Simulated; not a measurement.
# GaRb4S8, a composed functional: a self-consistent calculation at fixed positions

Program: an electronic-structure code (development build), plane waves with its own PAW datasets. The cell is a known structure type with other elements put in, at an estimated volume. It was generated, and needn't be a real material.

## Input

Lengths are in Å, energies in eV and positions fractional. Keys for the starting density, mixing and convergence are left out.

```yaml
crystal:
  lattice:
    - [0.0, 5.692432, 5.692432]
    - [5.692432, 0.0, 5.692432]
    - [5.692432, 5.692432, 0.0]
  atoms:
    - { symbol: Ga, position: [0.0, 0.0, 0.0] }
    - { symbol: Rb, position: [0.60535, 0.60535, 0.60535] }
    - { symbol: Rb, position: [0.18395, 0.60535, 0.60535] }
    - { symbol: Rb, position: [0.60535, 0.60535, 0.18395] }
    - { symbol: Rb, position: [0.60535, 0.18395, 0.60535] }
    - { symbol: S, position: [0.36717, 0.36717, 0.36717] }
    - { symbol: S, position: [0.89849, 0.36717, 0.36717] }
    - { symbol: S, position: [0.36717, 0.36717, 0.89849] }
    - { symbol: S, position: [0.36717, 0.89849, 0.36717] }
    - { symbol: S, position: [0.86705, 0.86705, 0.86705] }
    - { symbol: S, position: [0.39885, 0.86705, 0.86705] }
    - { symbol: S, position: [0.86705, 0.86705, 0.39885] }
    - { symbol: S, position: [0.86705, 0.39885, 0.86705] }
kpoints:
  mp_grid: { grid: [3, 3, 3], shift: [0.0, 0.0, 0.0] }
magnetization:
  spin_polarized: false
scf:
  occupations: { method: fermi_dirac, width: 0.0617 }
  lower_state_search: "off"
hamiltonian:
  pseudopotentials: { kind: paw }
  xc: { exchange: { rpw86: 0.53, pbe: 0.47 }, correlation: lda }
basis:
  ecutwfc: 420
```

## Result

- Free energy: -24553.0668 eV per cell, -1888.6974 eV per atom (its zero depends on the PAW datasets)
- Energy extrapolated to zero smearing: -24552.8816 eV per cell
- Valence electrons: 97
- k-points at the start of the run: 4
- Spin: not polarised

Electrons near each atom are the smooth valence density's integral over a sphere (radii in Å: Ga 1.40, Rb 1.40, S 1.32). The spheres may overlap, only waves up to 11 Å⁻¹ are summed, and the values aren't ionic charges.

| Atom | Electrons |
|---|---|
| Ga 1 | 11.60 |
| Rb 2 | 7.66 |
| Rb 3 | 7.66 |
| Rb 4 | 7.66 |
| Rb 5 | 7.66 |
| S 6 | 5.06 |
| S 7 | 5.06 |
| S 8 | 5.06 |
| S 9 | 5.06 |
| S 10 | 5.08 |
| S 11 | 5.08 |
| S 12 | 5.08 |
| S 13 | 5.08 |

Long-wave Fourier components of the smooth valence density, as its integral over the cell times exp(-iG·r), in electrons:

| h k l | d, Å | Re | Im |
|---|---|---|---|
| 0 0 1 | 6.573 | -2.73 | 6.80 |
| 0 1 0 | 6.573 | -2.73 | 6.80 |
| 1 0 0 | 6.573 | -2.73 | 6.80 |
| 1 1 1 | 6.573 | -2.73 | -6.80 |
| 0 1 1 | 5.692 | 14.3 | 0.00 |
| 1 0 1 | 5.692 | 14.3 | 0.00 |
| 1 1 0 | 5.692 | 14.3 | 0.00 |
| 0 1 -1 | 4.025 | 11.7 | 0.00 |
| 1 0 -1 | 4.025 | 11.7 | 0.00 |
| 1 1 2 | 4.025 | 11.7 | 0.00 |
| 1 2 1 | 4.025 | 11.7 | 0.00 |
| 1 -1 0 | 4.025 | 11.7 | 0.00 |
| 2 1 1 | 4.025 | 11.7 | 0.00 |
| 0 1 2 | 3.433 | 14.4 | 6.74 |

This state isn't known to be the ground state.
